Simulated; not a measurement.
# Lu2Pb4, r2SCAN: a self-consistent calculation at fixed positions

Program: an electronic-structure code (development build), plane waves with its own PAW datasets. The cell is a slab in vacuum. It was generated, and needn't be a real material.

## Input

Lengths are in Å, energies in eV and positions fractional. Keys for the starting density, mixing and convergence are left out.

```yaml
crystal:
  lattice:
    - [3.634475, 0.0, 0.0]
    - [1.650083, 6.748613, 0.0]
    - [0.0, 0.0, 14.872326]
  atoms:
    - { symbol: Lu, position: [0.946377, 0.086775, 0.116124] }
    - { symbol: Lu, position: [0.906291, 0.19889, 0.348786] }
    - { symbol: Pb, position: [0.290295, 0.459466, 0.186361] }
    - { symbol: Pb, position: [0.246968, 0.60164, 0.426464] }
    - { symbol: Pb, position: [0.663583, 0.677521, 0.042472] }
    - { symbol: Pb, position: [0.601762, 0.821819, 0.276781] }
kpoints:
  mp_grid: { grid: [5, 3, 1], shift: [0.0, 0.5, 0.0] }
magnetization:
  spin_polarized: false
scf:
  occupations: { method: methfessel_paxton, width: 0.0595 }
  lower_state_search: "off"
hamiltonian:
  pseudopotentials: { kind: paw }
  xc: r2scan
basis:
  ecutwfc: 500
```

## Result

- Free energy: -77169.3242 eV per cell, -12861.5540 eV per atom (its zero depends on the PAW datasets)
- Energy extrapolated to zero smearing: -77169.3245 eV per cell
- Valence electrons: 106
- k-points at the start of the run: 8
- Spin: not polarised

Electrons near each atom are the smooth valence density's integral over a sphere (radii in Å: Lu 1.40, Pb 1.40). The spheres may overlap, only waves up to 11 Å⁻¹ are summed, and the values aren't ionic charges.

| Atom | Electrons |
|---|---|
| Lu 1 | 22.68 |
| Lu 2 | 22.67 |
| Pb 3 | 12.08 |
| Pb 4 | 11.96 |
| Pb 5 | 11.98 |
| Pb 6 | 12.07 |

Long-wave Fourier components of the smooth valence density, as its integral over the cell times exp(-iG·r), in electrons:

| h k l | d, Å | Re | Im |
|---|---|---|---|
| 0 0 1 | 14.872 | 7.97 | -71.8 |
| 0 0 2 | 7.436 | -7.21 | -2.34 |
| 0 1 0 | 6.749 | 5.00 | -7.26 |
| 0 1 1 | 6.146 | -3.01 | -2.76 |
| 0 1 -1 | 6.146 | 19.6 | 12.1 |
| 0 1 2 | 4.997 | -4.11 | 3.28 |
| 0 1 -2 | 4.997 | -9.48 | 17.6 |
| 0 0 3 | 4.957 | 8.67 | -28.3 |
| 0 1 3 | 3.995 | -3.11 | -5.03 |
| 0 1 -3 | 3.995 | 13.7 | 3.93 |
| 0 0 4 | 3.718 | -25.0 | -11.7 |
| 1 0 0 | 3.530 | 19.3 | 11.9 |
| 1 1 0 | 3.487 | 25.2 | -10.7 |
| 1 0 1 | 3.435 | 7.84 | -4.97 |

This state isn't known to be the ground state.
